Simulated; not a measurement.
# Mn3Rh3As3, a composed functional: a self-consistent calculation at fixed positions

Program: an electronic-structure code (development build), plane waves with its own PAW datasets. The cell matches entry 1008986 of the Crystallography Open Database, at 1.039 times its volume per atom.

## Input

Lengths are in Å, energies in eV and positions fractional. Keys for the starting density, mixing and convergence are left out.

```yaml
crystal:
  lattice:
    - [6.564359, 0.0, 0.0]
    - [-3.28218, 5.684905, 0.0]
    - [0.0, 0.0, 3.761189]
  atoms:
    - { symbol: Mn, position: [0.58, 0.0, 0.5] }
    - { symbol: Mn, position: [0.42, 0.42, 0.5] }
    - { symbol: Mn, position: [0.0, 0.58, 0.5] }
    - { symbol: Rh, position: [0.255, 0.0, 0.0] }
    - { symbol: Rh, position: [0.745, 0.745, 0.0] }
    - { symbol: Rh, position: [0.0, 0.255, 0.0] }
    - { symbol: As, position: [0.0, 0.0, 0.5] }
    - { symbol: As, position: [0.3333, 0.6667, 0.0] }
    - { symbol: As, position: [0.6667, 0.3333, 0.0] }
kpoints:
  mp_grid: { grid: [3, 3, 5], shift: [0.0, 0.0, 0.5] }
magnetization:
  spin_polarized: false
scf:
  occupations: { method: gaussian, width: 0.149 }
  lower_state_search: "off"
hamiltonian:
  pseudopotentials: { kind: paw }
  xc:
    exchange: { pbe: { weight: 1.0, kappa: 0.833, mu: 0.2386 } }
    correlation: { pbe: { weight: 1.0, beta: 0.0425 } }
basis:
  ecutwfc: 420
```

## Result

- Free energy: -45633.6151 eV per cell, -5070.4017 eV per atom (its zero depends on the PAW datasets)
- Energy extrapolated to zero smearing: -45633.4947 eV per cell
- Valence electrons: 141
- k-points at the start of the run: 12
- Spin: not polarised

Electrons near each atom are the smooth valence density's integral over a sphere (radii in Å: Mn 1.40, Rh 1.40, As 1.40). The spheres may overlap, only waves up to 11 Å⁻¹ are summed, and the values aren't ionic charges.

| Atom | Electrons |
|---|---|
| Mn 1 | 14.21 |
| Mn 2 | 14.21 |
| Mn 3 | 14.21 |
| Rh 4 | 16.39 |
| Rh 5 | 16.39 |
| Rh 6 | 16.39 |
| As 7 | 14.44 |
| As 8 | 14.32 |
| As 9 | 14.32 |

Long-wave Fourier components of the smooth valence density, as its integral over the cell times exp(-iG·r), in electrons:

| h k l | d, Å | Re | Im |
|---|---|---|---|
| 0 1 0 | 5.685 | 3.81 | 0.00 |
| 1 0 0 | 5.685 | 3.81 | 0.00 |
| 1 -1 0 | 5.685 | 3.80 | 0.00 |
| 0 0 1 | 3.761 | 13.9 | 0.00 |
| 1 1 0 | 3.282 | 6.17 | -3.94 |
| 1 -2 0 | 3.282 | 6.17 | -3.94 |
| 2 -1 0 | 3.282 | 6.17 | 3.94 |
| 0 1 1 | 3.137 | -2.20 | 0.00 |
| 0 1 -1 | 3.137 | -2.20 | 0.00 |
| 1 0 1 | 3.137 | -2.20 | 0.00 |
| 1 0 -1 | 3.137 | -2.20 | 0.00 |
| 1 -1 1 | 3.137 | -2.21 | 0.00 |
| 1 -1 -1 | 3.137 | -2.21 | 0.00 |
| 0 2 0 | 2.842 | 10.6 | 0.00 |

This state isn't known to be the ground state.
